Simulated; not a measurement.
# TiGaNi2, PBE: a self-consistent calculation at fixed positions

Program: an electronic-structure code (development build), plane waves with its own PAW datasets. The cell is a known structure type with other elements put in, at an estimated volume. It was generated, and needn't be a real material.

## Input

Lengths are in Å, energies in eV and positions fractional. Keys for the starting density, mixing and convergence are left out.

```yaml
crystal:
  lattice:
    - [0.0, 2.946389, 2.946389]
    - [2.946389, 0.0, 2.946389]
    - [2.946389, 2.946389, 0.0]
  atoms:
    - { symbol: Ti, position: [0.5, 0.5, 0.5] }
    - { symbol: Ga, position: [0.0, 0.0, 0.0] }
    - { symbol: Ni, position: [0.25, 0.25, 0.25] }
    - { symbol: Ni, position: [0.75, 0.75, 0.75] }
kpoints:
  mp_grid: { grid: [5, 5, 5], shift: [0.0, 0.0, 0.0] }
magnetization:
  spin_polarized: false
scf:
  occupations: { method: fermi_dirac, width: 0.0131 }
  lower_state_search: "off"
hamiltonian:
  pseudopotentials: { kind: paw }
  xc: pbe
basis:
  ecutwfc: 420
```

## Result

- Free energy: -17964.2782 eV per cell, -4491.0696 eV per atom (its zero depends on the PAW datasets)
- Energy extrapolated to zero smearing: -17964.2764 eV per cell
- Valence electrons: 61
- k-points at the start of the run: 10
- Spin: not polarised

Electrons near each atom are the smooth valence density's integral over a sphere (radii in Å: Ti 1.40, Ga 1.40, Ni 1.38). The spheres may overlap, only waves up to 11 Å⁻¹ are summed, and the values aren't ionic charges.

| Atom | Electrons |
|---|---|
| Ti 1 | 11.28 |
| Ga 2 | 12.51 |
| Ni 3 | 17.97 |
| Ni 4 | 17.97 |

Long-wave Fourier components of the smooth valence density, as its integral over the cell times exp(-iG·r), in electrons:

| h k l | d, Å | Re | Im |
|---|---|---|---|
| 0 0 1 | 3.402 | 1.71 | 0.00 |
| 0 1 0 | 3.402 | 1.71 | 0.00 |
| 1 0 0 | 3.402 | 1.71 | 0.00 |
| 1 1 1 | 3.402 | 1.71 | 0.00 |
| 0 1 1 | 2.946 | -10.9 | 0.00 |
| 1 0 1 | 2.946 | -10.9 | 0.00 |
| 1 1 0 | 2.946 | -10.9 | 0.00 |
| 0 1 -1 | 2.083 | 33.8 | 0.00 |
| 1 0 -1 | 2.083 | 33.8 | 0.00 |
| 1 1 2 | 2.083 | 33.8 | 0.00 |
| 1 -1 0 | 2.083 | 33.8 | 0.00 |
| 1 2 1 | 2.083 | 33.8 | 0.00 |
| 2 1 1 | 2.083 | 33.8 | 0.00 |
| 0 1 2 | 1.777 | 2.22 | 0.00 |

This state isn't known to be the ground state.
